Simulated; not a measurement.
# Ca2Au4O7C, r2SCAN: a self-consistent calculation at fixed positions

Program: an electronic-structure code (development build), plane waves with its own PAW datasets. The cell is a crystal's, with a point defect. It was generated, and needn't be a real material.

## Input

Lengths are in Å, energies in eV and positions fractional. Keys for the starting density, mixing and convergence are left out.

```yaml
crystal:
  lattice:
    - [0.084244, 5.975428, -0.002948]
    - [5.939155, 0.084244, 0.13968]
    - [2.894541, 3.032309, -5.087512]
  atoms:
    - { symbol: Ca, position: [0.397798, 0.09149, 0.770872] }
    - { symbol: Ca, position: [0.637346, 0.857941, 0.253199] }
    - { symbol: Au, position: [0.568438, 0.546831, 0.97906] }
    - { symbol: Au, position: [0.030958, 0.510116, 0.513699] }
    - { symbol: Au, position: [0.9845, 0.466599, 0.063877] }
    - { symbol: Au, position: [0.052749, 0.0421, 0.409646] }
    - { symbol: O, position: [0.355487, 0.439788, 0.426709] }
    - { symbol: O, position: [0.955737, 0.297102, 0.852097] }
    - { symbol: C, position: [0.821987, 0.204616, 0.323223] }
    - { symbol: O, position: [0.658936, 0.867843, 0.861516] }
    - { symbol: O, position: [0.617631, 0.54053, 0.669629] }
    - { symbol: O, position: [0.008057, 0.679542, 0.205365] }
    - { symbol: O, position: [0.21872, 0.797236, 0.696724] }
    - { symbol: O, position: [0.32779, 0.107903, 0.114236] }
kpoints:
  mp_grid: { grid: [4, 4, 4], shift: [0.0, 0.0, 0.0] }
magnetization:
  spin_polarized: false
scf:
  occupations: { method: fermi_dirac, width: 0.0301 }
  lower_state_search: "off"
hamiltonian:
  pseudopotentials: { kind: paw }
  xc: r2scan
total_charge: -1
basis:
  ecutwfc: 500
```

## Result

- Free energy: -60501.3437 eV per cell, -4321.5246 eV per atom (its zero depends on the PAW datasets)
- Energy extrapolated to zero smearing: -60501.3334 eV per cell
- Valence electrons: 143
- k-points at the start of the run: 36
- Spin: not polarised

Electrons near each atom are the smooth valence density's integral over a sphere (radii in Å: Ca 1.40, Au 1.40, O 0.95, C 1.06). The spheres may overlap, only waves up to 11 Å⁻¹ are summed, and the values aren't ionic charges.

| Atom | Electrons |
|---|---|
| Ca 1 | 8.70 |
| Ca 2 | 8.45 |
| Au 3 | 18.61 |
| Au 4 | 18.73 |
| Au 5 | 18.97 |
| Au 6 | 18.69 |
| O 7 | 5.73 |
| O 8 | 5.76 |
| C 9 | 4.84 |
| O 10 | 5.91 |
| O 11 | 5.65 |
| O 12 | 5.84 |
| O 13 | 5.63 |
| O 14 | 5.87 |

Long-wave Fourier components of the smooth valence density, as its integral over the cell times exp(-iG·r), in electrons:

| h k l | d, Å | Re | Im |
|---|---|---|---|
| 0 1 0 | 5.247 | -23.4 | 1.75 |
| 1 0 1 | 5.172 | -21.4 | -2.57 |
| 1 0 0 | 5.163 | 20.6 | -0.93 |
| 0 0 1 | 5.152 | 3.50 | -6.82 |
| 0 1 1 | 5.042 | -15.6 | -2.14 |
| 1 1 1 | 4.270 | -4.21 | -10.9 |
| 1 -1 0 | 4.151 | -1.82 | 0.34 |
| 1 1 0 | 3.340 | -16.1 | -18.4 |
| 1 -1 1 | 3.287 | 3.03 | -7.19 |
| 1 1 2 | 3.237 | 4.57 | 11.8 |
| 1 -1 -1 | 3.180 | -6.33 | 1.80 |
| 0 1 -1 | 3.034 | -9.90 | 4.76 |
| 2 0 1 | 2.987 | 2.75 | -3.68 |
| 1 0 2 | 2.980 | 10.5 | -4.10 |

This state isn't known to be the ground state.
